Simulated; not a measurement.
# Sm3InN, a composed functional: a self-consistent calculation at fixed positions

Program: an electronic-structure code (development build), plane waves with its own PAW datasets. The cell is a known structure type with other elements put in, at an estimated volume. It was generated, and needn't be a real material.

## Input

Lengths are in Å, energies in eV and positions fractional. Keys for the starting density, mixing and convergence are left out.

```yaml
crystal:
  lattice:
    - [4.95949849, 0.0, 0.0]
    - [0.0, 4.95949849, 0.0]
    - [0.0, 0.0, 4.95949849]
  atoms:
    - { symbol: Sm, position: [0.5, 0.5, 0.0] }
    - { symbol: Sm, position: [0.0, 0.5, 0.5] }
    - { symbol: Sm, position: [0.5, 0.0, 0.5] }
    - { symbol: In, position: [0.0, 0.0, 0.0] }
    - { symbol: "N", position: [0.5, 0.5, 0.5] }
kpoints:
  mp_grid: { grid: [4, 4, 4], shift: [0.5, 0.5, 0.5] }
magnetization:
  spin_polarized: false
scf:
  occupations: { method: fermi_dirac }
  lower_state_search: "off"
hamiltonian:
  pseudopotentials: { kind: paw }
  xc: { exchange: pbe, correlation: pbe }
basis:
  ecutwfc: 420
```

## Result

- Free energy: -30706.4236 eV per cell, -6141.2847 eV per atom (its zero depends on the PAW datasets)
- Energy extrapolated to zero smearing: -30705.3094 eV per cell
- Valence electrons: 66
- k-points at the start of the run: 4
- Spin: not polarised

Electrons near each atom are the smooth valence density's integral over a sphere (radii in Å: Sm 1.40, In 1.40, N 1.02). The spheres may overlap, only waves up to 11 Å⁻¹ are summed, and the values aren't ionic charges.

| Atom | Electrons |
|---|---|
| Sm 1 | 13.75 |
| Sm 2 | 13.75 |
| Sm 3 | 13.75 |
| In 4 | 11.49 |
| N 5 | 4.79 |

Long-wave Fourier components of the smooth valence density, as its integral over the cell times exp(-iG·r), in electrons:

| h k l | d, Å | Re | Im |
|---|---|---|---|
| 0 0 1 | 4.960 | -6.28 | 0.00 |
| 0 1 0 | 4.960 | -6.28 | 0.00 |
| 1 0 0 | 4.960 | -6.28 | 0.00 |
| 0 1 1 | 3.507 | 2.58 | 0.00 |
| 0 1 -1 | 3.507 | 2.58 | 0.00 |
| 1 0 1 | 3.507 | 2.58 | 0.00 |
| 1 0 -1 | 3.507 | 2.58 | 0.00 |
| 1 1 0 | 3.507 | 2.58 | 0.00 |
| 1 -1 0 | 3.507 | 2.58 | 0.00 |
| 1 1 1 | 2.863 | 28.6 | 0.00 |
| 1 1 -1 | 2.863 | 28.6 | 0.00 |
| 1 -1 1 | 2.863 | 28.6 | 0.00 |
| 1 -1 -1 | 2.863 | 28.6 | 0.00 |
| 0 0 2 | 2.480 | 30.2 | 0.00 |

This state isn't known to be the ground state.
